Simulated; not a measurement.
# BrCl3, B3LYP: a self-consistent calculation at fixed positions

Program: an electronic-structure code (development build), plane waves with its own PAW datasets. The system is an isolated atom, molecule or cluster in a periodic box.

## Input

Lengths are in Å, energies in eV and positions fractional. Keys for the starting density, mixing and convergence are left out.

```yaml
crystal:
  lattice:
    - [12.393595, 0.0, 0.0]
    - [0.0, 12.393595, 0.0]
    - [0.0, 0.0, 12.393595]
  atoms:
    - { symbol: Br, position: [0.5, 0.5, 0.5] }
    - { symbol: Cl, position: [0.683835794, 0.5, 0.5] }
    - { symbol: Cl, position: [0.408082103, 0.659206468, 0.5] }
    - { symbol: Cl, position: [0.408082103, 0.340793532, 0.5] }
kpoints:
  mp_grid: { grid: [1, 1, 1], shift: [0, 0, 0] }
magnetization:
  spin_polarized: false
scf:
  occupations: { method: fermi_dirac }
hamiltonian:
  pseudopotentials: { kind: paw }
  xc: b3lyp
basis:
  ecutwfc: 420
```

## Result

- Free energy: -6047.5885 eV per cell, -1511.8971 eV per atom (its zero depends on the PAW datasets)
- Valence electrons: 28
- k-points at the start of the run: 1
- Spin: not polarised

Electrons near each atom are the smooth valence density's integral over a sphere (radii in Å: Br 1.40, Cl 1.28). The spheres may overlap, only waves up to 11 Å⁻¹ are summed, and the values aren't ionic charges.

| Atom | Electrons |
|---|---|
| Br 1 | 6.01 |
| Cl 2 | 6.11 |
| Cl 3 | 6.11 |
| Cl 4 | 6.11 |

Long-wave Fourier components of the smooth valence density, as its integral over the cell times exp(-iG·r), in electrons:

| h k l | d, Å | Re | Im |
|---|---|---|---|
| 0 0 1 | 12.394 | -26.7 | 0.00 |
| 0 1 0 | 12.394 | -20.5 | 0.00 |
| 1 0 0 | 12.394 | -20.5 | -1.19 |
| 0 1 1 | 8.764 | 19.5 | 0.00 |
| 0 1 -1 | 8.764 | 19.5 | 0.00 |
| 1 0 1 | 8.764 | 19.5 | 1.13 |
| 1 0 -1 | 8.764 | 19.5 | 1.13 |
| 1 1 0 | 8.764 | 14.5 | -2.09 |
| 1 -1 0 | 8.764 | 14.5 | -2.09 |
| 1 1 1 | 7.155 | -13.8 | 1.99 |
| 1 1 -1 | 7.155 | -13.8 | 1.99 |
| 1 -1 1 | 7.155 | -13.8 | 1.99 |
| 1 -1 -1 | 7.155 | -13.8 | 1.99 |
| 0 0 2 | 6.197 | 23.1 | 0.00 |

This state isn't known to be the ground state.
